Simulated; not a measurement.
# Be2K2As8Pb, r2SCAN: a self-consistent calculation at fixed positions

Program: an electronic-structure code (development build), plane waves with its own PAW datasets. The cell is a known structure type with other elements put in, at an estimated volume. It was generated, and needn't be a real material.

## Input

Lengths are in Å, energies in eV and positions fractional. Keys for the starting density, mixing and convergence are left out.

```yaml
crystal:
  lattice:
    - [6.049206, 0.0, 0.0]
    - [-3.024603, 5.238767, 0.0]
    - [-3.024603, 1.746252, 7.577675]
  atoms:
    - { symbol: Be, position: [0.407, 0.593, 0.221] }
    - { symbol: Be, position: [0.593, 0.407, 0.779] }
    - { symbol: K, position: [0.206, 0.794, 0.618] }
    - { symbol: K, position: [0.794, 0.206, 0.382] }
    - { symbol: As, position: [0.33, 0.67, 0.99] }
    - { symbol: As, position: [0.67, 0.33, 0.01] }
    - { symbol: Pb, position: [0.0, 0.0, 0.0] }
    - { symbol: As, position: [0.277, 0.723, 0.293] }
    - { symbol: As, position: [0.277, 0.261, 0.293] }
    - { symbol: As, position: [0.739, 0.723, 0.293] }
    - { symbol: As, position: [0.723, 0.277, 0.707] }
    - { symbol: As, position: [0.261, 0.277, 0.707] }
    - { symbol: As, position: [0.723, 0.739, 0.707] }
kpoints:
  mp_grid: { grid: [4, 4, 3], shift: [0.5, 0.5, 0.0] }
magnetization:
  spin_polarized: false
scf:
  occupations: { method: fermi_dirac }
  lower_state_search: "off"
hamiltonian:
  pseudopotentials: { kind: paw }
  xc: r2scan
basis:
  ecutwfc: 500
```

## Result

- Free energy: -54091.0423 eV per cell, -4160.8494 eV per atom (its zero depends on the PAW datasets)
- Energy extrapolated to zero smearing: -54090.9626 eV per cell
- Valence electrons: 156
- k-points at the start of the run: 16
- Spin: not polarised

Electrons near each atom are the smooth valence density's integral over a sphere (radii in Å: Be 1.31, K 1.40, As 1.40, Pb 1.40). The spheres may overlap, only waves up to 11 Å⁻¹ are summed, and the values aren't ionic charges.

| Atom | Electrons |
|---|---|
| Be 1 | 6.61 |
| Be 2 | 6.61 |
| K 3 | 8.04 |
| K 4 | 8.04 |
| As 5 | 14.19 |
| As 6 | 14.19 |
| Pb 7 | 12.01 |
| As 8 | 14.31 |
| As 9 | 14.30 |
| As 10 | 14.30 |
| As 11 | 14.31 |
| As 12 | 14.30 |
| As 13 | 14.30 |

Long-wave Fourier components of the smooth valence density, as its integral over the cell times exp(-iG·r), in electrons:

| h k l | d, Å | Re | Im |
|---|---|---|---|
| 0 0 1 | 7.578 | 6.68 | 0.00 |
| 0 1 0 | 5.105 | -10.4 | 0.00 |
| 1 0 0 | 5.105 | -10.4 | 0.00 |
| 1 -1 -1 | 5.105 | -10.4 | 0.00 |
| 1 0 -1 | 4.758 | 12.7 | 0.00 |
| 1 -1 0 | 4.758 | 12.7 | 0.00 |
| 0 1 1 | 4.758 | 12.7 | 0.00 |
| 0 1 -1 | 3.852 | -16.0 | 0.00 |
| 1 0 1 | 3.852 | -16.0 | 0.00 |
| 1 -1 -2 | 3.852 | -15.9 | 0.00 |
| 0 0 2 | 3.789 | -28.3 | 0.00 |
| 1 -1 1 | 3.434 | 5.38 | 0.00 |
| 0 1 2 | 3.434 | 5.40 | 0.00 |
| 1 0 -2 | 3.434 | 5.40 | 0.00 |

This state isn't known to be the ground state.
